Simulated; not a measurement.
# In12Er3, PBE: a self-consistent calculation at fixed positions

Program: an electronic-structure code (development build), plane waves with its own PAW datasets. The cell is a crystal's, with a point defect. It was generated, and needn't be a real material.

## Input

Lengths are in Å, energies in eV and positions fractional. Keys for the starting density, mixing and convergence are left out.

```yaml
crystal:
  lattice:
    - [9.351844, 4.729082, -0.151443]
    - [0.079332, 9.299502, -0.118062]
    - [-0.046206, -0.059031, 4.718769]
  atoms:
    - { symbol: In, position: [0.001475, 0.247362, 0.470322] }
    - { symbol: In, position: [0.00786, 0.736837, 0.50964] }
    - { symbol: In, position: [0.504676, 0.995225, 0.477465] }
    - { symbol: In, position: [0.48614, 0.508947, 0.503979] }
    - { symbol: In, position: [0.238446, 0.377122, 0.51336] }
    - { symbol: In, position: [0.233342, 0.871427, 0.499032] }
    - { symbol: In, position: [0.754459, 0.12607, 0.497796] }
    - { symbol: In, position: [0.749585, 0.63064, 0.501476] }
    - { symbol: In, position: [0.256511, 0.125716, 0.98739] }
    - { symbol: In, position: [0.243805, 0.616441, 0.998008] }
    - { symbol: In, position: [0.743359, 0.385501, 0.990446] }
    - { symbol: In, position: [0.760293, 0.860816, 0.000999] }
    - { symbol: Er, position: [0.977263, 0.494973, 0.981406] }
    - { symbol: Er, position: [0.491969, 0.251532, 0.011226] }
    - { symbol: Er, position: [0.490653, 0.743237, 0.002719] }
kpoints:
  mp_grid: { grid: [2, 2, 4], shift: [0.5, 0.5, 0.0] }
magnetization:
  spin_polarized: false
scf:
  occupations: { method: fermi_dirac }
  lower_state_search: "off"
hamiltonian:
  pseudopotentials: { kind: paw }
  xc: pbe
basis:
  ecutwfc: 420
```

## Result

- Free energy: -103436.4683 eV per cell, -6895.7646 eV per atom (its zero depends on the PAW datasets)
- Energy extrapolated to zero smearing: -103435.5845 eV per cell
- Valence electrons: 222
- k-points at the start of the run: 8
- Spin: not polarised

Electrons near each atom are the smooth valence density's integral over a sphere (radii in Å: In 1.40, Er 1.40). The spheres may overlap, only waves up to 11 Å⁻¹ are summed, and the values aren't ionic charges.

| Atom | Electrons |
|---|---|
| In 1 | 11.39 |
| In 2 | 11.40 |
| In 3 | 11.43 |
| In 4 | 11.46 |
| In 5 | 11.45 |
| In 6 | 11.37 |
| In 7 | 11.35 |
| In 8 | 11.48 |
| In 9 | 11.42 |
| In 10 | 11.43 |
| In 11 | 11.44 |
| In 12 | 11.41 |
| Er 13 | 20.05 |
| Er 14 | 19.99 |
| Er 15 | 20.00 |

Long-wave Fourier components of the smooth valence density, as its integral over the cell times exp(-iG·r), in electrons:

| h k l | d, Å | Re | Im |
|---|---|---|---|
| 1 0 0 | 9.310 | -18.2 | -0.63 |
| 1 1 0 | 8.373 | -20.4 | -1.81 |
| 0 1 0 | 8.262 | -24.2 | 1.65 |
| 2 1 0 | 5.202 | -16.5 | -5.83 |
| 1 -1 0 | 5.123 | -16.6 | -1.52 |
| 0 0 1 | 4.717 | 14.0 | 0.30 |
| 2 0 0 | 4.655 | 13.1 | 6.49 |
| 1 2 0 | 4.648 | 13.3 | 5.05 |
| 1 0 -1 | 4.241 | -20.0 | -1.87 |
| 2 2 0 | 4.187 | -13.9 | 1.00 |
| 1 0 1 | 4.175 | -18.2 | 5.02 |
| 1 1 -1 | 4.166 | -16.7 | -1.97 |
| 0 2 0 | 4.131 | -17.5 | -2.60 |
| 0 1 -1 | 4.121 | -16.8 | 3.19 |

This state isn't known to be the ground state.
